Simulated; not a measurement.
# Ge2Ni2Ce2, PBE0: a self-consistent calculation at fixed positions

Program: an electronic-structure code (development build), plane waves with its own PAW datasets. The cell is a known structure type with other elements put in, at an estimated volume. It was generated, and needn't be a real material.

## Input

Lengths are in Å, energies in eV and positions fractional. Keys for the starting density, mixing and convergence are left out.

```yaml
crystal:
  lattice:
    - [2.147562, 3.719683, 0.0]
    - [-2.147562, 3.719683, 0.0]
    - [0.0, 0.0, 7.64211]
  atoms:
    - { symbol: Ge, position: [0.3333, 0.3334, 0.2289] }
    - { symbol: Ge, position: [0.6666, 0.6667, 0.7289] }
    - { symbol: Ni, position: [0.3333, 0.3334, 0.77] }
    - { symbol: Ni, position: [0.6666, 0.6667, 0.27] }
    - { symbol: Ce, position: [0.0, 0.0, 0.0042] }
    - { symbol: Ce, position: [0.0, 0.0, 0.5042] }
kpoints:
  mp_grid: { grid: [3, 3, 1], shift: [0, 0, 0] }
magnetization:
  spin_polarized: false
scf:
  occupations: { method: fermi_dirac }
hamiltonian:
  pseudopotentials: { kind: paw }
  xc: pbe0
basis:
  ecutwfc: 420
```

## Result

The hybrid ran on the mesh above. Its free energy and density were then corrected to a 5×5×3 mesh, by adding the change that a PBE run showed between the two meshes.

- Free energy: -33426.1438 eV per cell, -5571.0240 eV per atom (its zero depends on the PAW datasets)
- Valence electrons: 88
- k-points at the start of the run: 4
- Spin: not polarised

Electrons near each atom are the smooth valence density's integral over a sphere (radii in Å: Ge 1.40, Ni 1.38, Ce 1.40). The spheres may overlap, only waves up to 11 Å⁻¹ are summed, and the values aren't ionic charges.

| Atom | Electrons |
|---|---|
| Ge 1 | 13.10 |
| Ge 2 | 13.10 |
| Ni 3 | 17.69 |
| Ni 4 | 17.69 |
| Ce 5 | 9.16 |
| Ce 6 | 9.16 |

Long-wave Fourier components of the smooth valence density, as the integral over the cell of the density times exp(-iG·r), in electrons:

| h k l | d, Å | Re | Im |
|---|---|---|---|
| 0 0 2 | 3.821 | -37.9 | 1.01 |
| 0 1 0 | 3.720 | -13.7 | 0.01 |
| 1 0 0 | 3.720 | -13.7 | -0.01 |
| 1 1 0 | 3.720 | -13.7 | 0.00 |
| 1 0 1 | 3.345 | 7.02 | -5.52 |
| 1 0 -1 | 3.345 | -7.01 | -5.53 |
| 0 1 1 | 3.345 | 7.01 | -5.53 |
| 0 1 -1 | 3.345 | -7.02 | -5.52 |
| 1 1 1 | 3.345 | -7.02 | 5.53 |
| 1 1 -1 | 3.345 | 7.02 | 5.53 |
| 0 1 2 | 2.665 | 28.1 | -1.18 |
| 0 1 -2 | 2.665 | 28.1 | 1.17 |
| 1 0 2 | 2.665 | 28.1 | -1.17 |
| 1 0 -2 | 2.665 | 28.1 | 1.18 |

This state isn't known to be the ground state. Spin polarisation was switched off, and a magnetic state may lie much lower.
